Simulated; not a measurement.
# FeAlF5, PBE +U: a self-consistent calculation at fixed positions

Program: an electronic-structure code (development build), plane waves with its own PAW datasets. The cell is strained, with displaced atoms. It was generated, and needn't be a real material.

## Input

Lengths are in Å, energies in eV and positions fractional. Keys for the starting density, mixing and convergence are left out.

```yaml
crystal:
  lattice:
    - [-0.006601, 0.003696, 3.586189]
    - [3.728936, -3.112017, 1.78298]
    - [3.750446, 3.129873, -1.796765]
  atoms:
    - { symbol: Fe, position: [0.991344, 0.999299, 0.001822] }
    - { symbol: Al, position: [0.003958, 0.494067, 0.498826] }
    - { symbol: F, position: [0.984315, 0.747022, 0.743129] }
    - { symbol: F, position: [0.997617, 0.258456, 0.250422] }
    - { symbol: F, position: [0.503943, 0.498398, 0.499352] }
    - { symbol: F, position: [0.712753, 0.791696, 0.212452] }
    - { symbol: F, position: [0.291998, 0.209108, 0.787582] }
kpoints:
  mp_grid: { grid: [6, 4, 4], shift: [0.5, 0.0, 0.0] }
magnetization:
  spin_polarized: true
scf:
  occupations: { method: fermi_dirac }
hamiltonian:
  pseudopotentials: { kind: paw }
  xc: pbe
  hubbard:
    projectors: all-electron-ortho-atomic
    sites: [{ species: Fe, l: d, u_eff: 6.52 }]
basis:
  ecutwfc: 420
```

## Result

- Free energy: -9064.8062 eV per cell, -1294.9723 eV per atom (its zero depends on the PAW datasets)
- Energy extrapolated to zero smearing: -9064.8062 eV per cell
- Valence electrons: 54
- k-points at the start of the run: 48
- Spin: collinear
- Total spin moment of the cell: about 4.0 μB

Electrons near each atom are the smooth valence density's integral over a sphere (radii in Å: Fe 1.40, Al 1.40, F 0.96). The spheres may overlap, only waves up to 11 Å⁻¹ are summed, and the values aren't ionic charges. The spin moments are the program's own, from other spheres that don't overlap.

| Atom | Electrons | Spin moment, μB |
|---|---|---|
| Fe 1 | 15.33 | 3.36 |
| Al 2 | 4.56 | 0.00 |
| F 3 | 6.79 | 0.03 |
| F 4 | 6.80 | 0.03 |
| F 5 | 6.84 | 0.00 |
| F 6 | 6.77 | 0.03 |
| F 7 | 6.78 | 0.03 |

Eigenvalues of the Hubbard occupation matrices (spin up; spin down):

- Fe 1 3d: 0.99 1.00 1.00 1.00 1.00; 0.03 0.03 0.04 0.09 0.99

Long-wave Fourier components of the smooth valence density, as its integral over the cell times exp(-iG·r), in electrons:

| h k l | d, Å | Re | Im |
|---|---|---|---|
| 0 0 1 | 4.805 | 8.45 | -0.19 |
| 0 1 0 | 4.783 | 8.58 | -0.04 |
| 0 1 1 | 3.740 | 19.2 | -0.03 |
| 1 0 -1 | 3.238 | 5.63 | 0.80 |
| 1 1 0 | 3.229 | 4.53 | 0.76 |
| 0 1 -1 | 3.123 | 18.8 | -0.16 |
| 1 0 0 | 3.113 | 14.7 | 1.43 |
| 1 1 -1 | 3.107 | 14.7 | 1.18 |
| 0 0 2 | 2.403 | -3.32 | -0.57 |
| 1 0 -2 | 2.397 | -6.44 | 0.79 |
| 1 -1 -1 | 2.393 | -6.86 | 0.30 |
| 1 1 1 | 2.391 | -6.37 | 0.00 |
| 0 2 0 | 2.391 | -3.08 | 0.57 |
| 1 2 0 | 2.383 | -6.77 | 0.50 |

This state isn't known to be the ground state.
